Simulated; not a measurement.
# P2Fe2Br, r2SCAN: a self-consistent calculation at fixed positions

Program: an electronic-structure code (development build), plane waves with its own PAW datasets. The cell is a known structure type with other elements put in, at an estimated volume. It was generated, and needn't be a real material.

## Input

Lengths are in Å, energies in eV and positions fractional. Keys for the starting density, mixing and convergence are left out.

```yaml
crystal:
  lattice:
    - [0.0, 3.981669, 0.0]
    - [3.981669, 0.0, 0.0]
    - [1.990834, 1.990834, -5.156545]
  atoms:
    - { symbol: P, position: [0.3643, 0.3643, 0.2714] }
    - { symbol: P, position: [0.6357, 0.6357, 0.7286] }
    - { symbol: Fe, position: [0.75, 0.25, 0.5] }
    - { symbol: Fe, position: [0.25, 0.75, 0.5] }
    - { symbol: Br, position: [0.0, 0.0, 0.0] }
kpoints:
  mp_grid: { grid: [5, 5, 4], shift: [0.0, 0.0, 0.5] }
magnetization:
  spin_polarized: false
scf:
  occupations: { method: fermi_dirac }
  lower_state_search: "off"
hamiltonian:
  pseudopotentials: { kind: paw }
  xc: r2scan
basis:
  ecutwfc: 500
```

## Result

- Free energy: -13281.2794 eV per cell, -2656.2559 eV per atom (its zero depends on the PAW datasets)
- Energy extrapolated to zero smearing: -13281.1819 eV per cell
- Valence electrons: 49
- k-points at the start of the run: 30
- Spin: not polarised

Electrons near each atom are the smooth valence density's integral over a sphere (radii in Å: P 1.39, Fe 1.40, Br 1.40). The spheres may overlap, only waves up to 11 Å⁻¹ are summed, and the values aren't ionic charges.

| Atom | Electrons |
|---|---|
| P 1 | 4.66 |
| P 2 | 4.66 |
| Fe 3 | 15.89 |
| Fe 4 | 15.89 |
| Br 5 | 6.01 |

Long-wave Fourier components of the smooth valence density, as its integral over the cell times exp(-iG·r), in electrons:

| h k l | d, Å | Re | Im |
|---|---|---|---|
| 0 0 1 | 5.157 | -23.9 | 0.00 |
| 0 1 0 | 3.714 | 0.63 | 0.00 |
| 0 1 1 | 3.714 | 0.63 | 0.00 |
| 1 0 0 | 3.714 | 0.63 | 0.00 |
| 1 0 1 | 3.714 | 0.63 | 0.00 |
| 1 1 1 | 2.816 | -16.6 | 0.00 |
| 1 -1 0 | 2.816 | -16.6 | 0.00 |
| 0 1 2 | 2.602 | 4.19 | 0.00 |
| 0 1 -1 | 2.602 | 4.19 | 0.00 |
| 1 0 2 | 2.602 | 4.19 | 0.00 |
| 1 0 -1 | 2.602 | 4.19 | 0.00 |
| 0 0 2 | 2.578 | 20.7 | 0.00 |
| 1 1 0 | 2.471 | 21.6 | 0.00 |
| 1 1 2 | 2.471 | 21.6 | 0.00 |

This state isn't known to be the ground state.
